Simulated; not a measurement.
# Cs2Sm2Cd2Te6, PBE: a self-consistent calculation at fixed positions

Program: an electronic-structure code (development build), plane waves with its own PAW datasets. The cell is a slab in vacuum. It was generated, and needn't be a real material.

## Input

Lengths are in Å, energies in eV and positions fractional. Keys for the starting density, mixing and convergence are left out.

```yaml
crystal:
  lattice:
    - [8.465264, 0.0, 0.0]
    - [-0.006402, 11.551561, 0.0]
    - [0.0, 0.0, 14.263338]
  atoms:
    - { symbol: Cs, position: [0.540565, 0.276771, 0.078887] }
    - { symbol: Cs, position: [0.602818, 0.743171, 0.254697] }
    - { symbol: Sm, position: [0.071309, 0.489487, 0.183078] }
    - { symbol: Sm, position: [0.071721, 0.987772, 0.176661] }
    - { symbol: Cd, position: [0.062216, 0.252208, 0.033705] }
    - { symbol: Cd, position: [0.901606, 0.748045, 0.047284] }
    - { symbol: Te, position: [0.973009, 0.268584, 0.211701] }
    - { symbol: Te, position: [0.196745, 0.736787, 0.146681] }
    - { symbol: Te, position: [0.347085, 0.449983, 0.290288] }
    - { symbol: Te, position: [0.799448, 0.95335, 0.052917] }
    - { symbol: Te, position: [0.741787, 0.55016, 0.050251] }
    - { symbol: Te, position: [0.398885, 0.029113, 0.274044] }
kpoints:
  mp_grid: { grid: [2, 2, 1], shift: [0.0, 0.0, 0.0] }
magnetization:
  spin_polarized: false
scf:
  occupations: { method: fermi_dirac }
  lower_state_search: "off"
hamiltonian:
  pseudopotentials: { kind: paw }
  xc: pbe
basis:
  ecutwfc: 420
```

## Result

- Free energy: -86215.4456 eV per cell, -7184.6205 eV per atom (its zero depends on the PAW datasets)
- Energy extrapolated to zero smearing: -86214.6254 eV per cell
- Valence electrons: 186
- k-points at the start of the run: 4
- Spin: not polarised

Electrons near each atom are the smooth valence density's integral over a sphere (radii in Å: Cs 1.40, Sm 1.40, Cd 1.40, Te 1.40). The spheres may overlap, only waves up to 11 Å⁻¹ are summed, and the values aren't ionic charges.

| Atom | Electrons |
|---|---|
| Cs 1 | 6.67 |
| Cs 2 | 6.68 |
| Sm 3 | 13.77 |
| Sm 4 | 13.64 |
| Cd 5 | 18.69 |
| Cd 6 | 18.85 |
| Te 7 | 14.23 |
| Te 8 | 14.14 |
| Te 9 | 14.08 |
| Te 10 | 14.21 |
| Te 11 | 14.11 |
| Te 12 | 14.02 |

Long-wave Fourier components of the smooth valence density, as the integral over the cell of the density times exp(-iG·r), in electrons:

| h k l | d, Å | Re | Im |
|---|---|---|---|
| 0 0 1 | 14.263 | 94.5 | -118 |
| 0 1 0 | 11.552 | -4.73 | 1.90 |
| 0 1 1 | 8.977 | -2.17 | 11.6 |
| 0 1 -1 | 8.977 | 0.36 | 5.63 |
| 1 0 0 | 8.465 | 47.9 | -6.08 |
| 1 0 1 | 7.280 | 25.6 | 2.63 |
| 1 0 -1 | 7.280 | 73.4 | 43.9 |
| 0 0 2 | 7.132 | -8.96 | -71.5 |
| 1 -1 0 | 6.830 | 17.7 | 7.09 |
| 1 1 0 | 6.826 | -17.4 | -2.05 |
| 1 -1 1 | 6.160 | 26.9 | -3.76 |
| 1 -1 -1 | 6.160 | 8.74 | -6.19 |
| 1 1 1 | 6.157 | -11.9 | 6.83 |
| 1 1 -1 | 6.157 | -5.23 | -4.95 |

This state isn't known to be the ground state. Spin polarisation was switched off, and a magnetic state may lie much lower.
